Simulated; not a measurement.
# AsRbF6, a composed functional: a self-consistent calculation at fixed positions

Program: an electronic-structure code (development build), plane waves with its own PAW datasets. The cell is a known structure type with other elements put in, then strained and with its atoms displaced. It was generated, and needn't be a real material.

## Input

Lengths are in Å, energies in eV and positions fractional. Keys for the starting density, mixing and convergence are left out.

```yaml
crystal:
  lattice:
    - [3.686135, 2.134292, 2.533831]
    - [-3.649019, 2.096093, 2.511745]
    - [-0.014523, -4.23606, 2.527584]
  atoms:
    - { symbol: As, position: [0.987652, 0.993756, 0.016728] }
    - { symbol: Rb, position: [0.496707, 0.503355, 0.466543] }
    - { symbol: F, position: [0.724477, 0.772658, 0.108227] }
    - { symbol: F, position: [0.131472, 0.731517, 0.795233] }
    - { symbol: F, position: [0.823212, 0.116958, 0.72757] }
    - { symbol: F, position: [0.309537, 0.235133, 0.901666] }
    - { symbol: F, position: [0.909459, 0.275647, 0.20324] }
    - { symbol: F, position: [0.214537, 0.900745, 0.297316] }
kpoints:
  mp_grid: { grid: [4, 4, 4], shift: [0.0, 0.5, 0.0] }
magnetization:
  spin_polarized: false
scf:
  occupations: { method: fermi_dirac, width: 0.1271 }
  lower_state_search: "off"
hamiltonian:
  pseudopotentials: { kind: paw }
  xc: { exchange: { rpbe: 0.48, pbe: 0.52 }, correlation: vwn5 }
basis:
  ecutwfc: 420
```

## Result

- Free energy: -13123.2394 eV per cell, -1640.4049 eV per atom (its zero depends on the PAW datasets)
- Energy extrapolated to zero smearing: -13123.2394 eV per cell
- Valence electrons: 66
- k-points at the start of the run: 32
- Spin: not polarised

Electrons near each atom are the smooth valence density's integral over a sphere (radii in Å: As 1.40, Rb 1.40, F 0.96). The spheres may overlap, only waves up to 11 Å⁻¹ are summed, and the values aren't ionic charges.

| Atom | Electrons |
|---|---|
| As 1 | 16.38 |
| Rb 2 | 7.49 |
| F 3 | 6.78 |
| F 4 | 6.71 |
| F 5 | 6.76 |
| F 6 | 6.68 |
| F 7 | 6.82 |
| F 8 | 6.74 |

Long-wave Fourier components of the smooth valence density, as its integral over the cell times exp(-iG·r), in electrons:

| h k l | d, Å | Re | Im |
|---|---|---|---|
| 1 0 0 | 4.890 | 16.3 | -0.77 |
| 0 0 1 | 4.870 | 16.9 | -2.57 |
| 0 1 0 | 4.840 | 15.4 | -0.03 |
| 1 0 -1 | 3.684 | 11.6 | 1.81 |
| 1 -1 0 | 3.667 | 14.2 | 0.83 |
| 0 1 -1 | 3.651 | 11.1 | -0.26 |
| 1 0 1 | 3.257 | 17.2 | 1.18 |
| 1 1 0 | 3.250 | 19.0 | 0.10 |
| 0 1 1 | 3.250 | 16.3 | -0.76 |
| 1 -1 -1 | 2.935 | 12.4 | 2.95 |
| 1 1 -1 | 2.927 | 11.5 | 1.82 |
| 1 -1 1 | 2.924 | 11.4 | -2.00 |
| 1 1 1 | 2.524 | -16.0 | 3.45 |
| 2 0 0 | 2.445 | -2.24 | 4.52 |

This state isn't known to be the ground state.
